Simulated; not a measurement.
# Cu4Tm2ZnCd, PBE +U: a self-consistent calculation at fixed positions

Program: an electronic-structure code (development build), plane waves with its own PAW datasets. The cell is a crystal's, with a point defect. It was generated, and needn't be a real material.

## Input

Lengths are in Å, energies in eV and positions fractional. Keys for the starting density, mixing and convergence are left out.

```yaml
crystal:
  lattice:
    - [-3.192389, 6.438617, 3.228229]
    - [3.196568, 0.010317, 3.211775]
    - [3.202145, 3.221817, 0.004739]
  atoms:
    - { symbol: Cu, position: [0.122278, 0.365793, 0.273219], spin: 1.0 }
    - { symbol: Cu, position: [0.614678, 0.87501, 0.257041], spin: 1.0 }
    - { symbol: Cu, position: [0.378883, 0.191151, 0.687719], spin: 1.0 }
    - { symbol: Cu, position: [0.856533, 0.592167, 0.756961], spin: 1.0 }
    - { symbol: Tm, position: [0.250416, 0.745973, 0.501784], spin: 2.0 }
    - { symbol: Tm, position: [0.730067, 0.226624, 0.455143], spin: 2.0 }
    - { symbol: Zn, position: [0.006834, 0.01941, 0.987888] }
    - { symbol: Cd, position: [0.479253, 0.500662, 0.023418] }
kpoints:
  mp_grid: { grid: [3, 5, 5], shift: [0.5, 0.0, 0.5] }
magnetization:
  spin_polarized: true
scf:
  occupations: { method: fermi_dirac, width: 0.1196 }
hamiltonian:
  pseudopotentials: { kind: paw }
  xc: pbe
  hubbard:
    projectors: all-electron-ortho-atomic
    sites:
      - { species: Cu, l: d, u: 2.74, j: 0.8 }
      - { species: Tm, l: f, u: 5.29, j: 0.8 }
basis:
  ecutwfc: 420
```

## Result

- Free energy: -63895.3837 eV per cell, -7986.9230 eV per atom (its zero depends on the PAW datasets)
- Energy extrapolated to zero smearing: -63895.2201 eV per cell
- Valence electrons: 154
- k-points at the start of the run: 38
- Spin: collinear
- Total spin moment of the cell: about 3.5 μB

Electrons near each atom are the smooth valence density's integral over a sphere (radii in Å: Cu 1.40, Tm 1.40, Zn 1.40, Cd 1.40). The spheres may overlap, only waves up to 11 Å⁻¹ are summed, and the values aren't ionic charges. The spin moments are the program's own, from other spheres that don't overlap.

| Atom | Electrons | Spin moment, μB |
|---|---|---|
| Cu 1 | 18.52 | 0.00 |
| Cu 2 | 18.65 | 0.00 |
| Cu 3 | 18.74 | 0.00 |
| Cu 4 | 18.51 | 0.00 |
| Tm 5 | 20.95 | 1.73 |
| Tm 6 | 20.96 | 1.71 |
| Zn 7 | 11.20 | 0.00 |
| Cd 8 | 19.04 | 0.00 |

Long-wave Fourier components of the smooth valence density, as its integral over the cell times exp(-iG·r), in electrons:

| h k l | d, Å | Re | Im |
|---|---|---|---|
| 1 0 0 | 7.420 | -12.4 | -1.99 |
| 1 0 1 | 3.877 | 2.26 | 7.83 |
| 0 1 0 | 3.868 | -10.9 | -7.76 |
| 0 1 1 | 3.864 | -10.2 | -1.22 |
| 1 1 1 | 3.713 | -3.34 | -9.97 |
| 2 0 0 | 3.710 | -10.6 | -1.42 |
| 0 0 1 | 3.706 | -18.2 | -7.22 |
| 1 -1 0 | 3.697 | -6.22 | 4.87 |
| 2 0 1 | 3.218 | -5.86 | 2.03 |
| 1 1 0 | 3.213 | -3.33 | 4.63 |
| 1 -1 -1 | 3.198 | -5.93 | -3.72 |
| 2 1 1 | 2.956 | 10.0 | 4.94 |
| 1 0 -1 | 2.943 | -1.09 | 1.06 |
| 2 -1 0 | 2.938 | -3.44 | -8.69 |

This state isn't known to be the ground state. An open f shell has many self-consistent states, and a run often ends in a higher one.
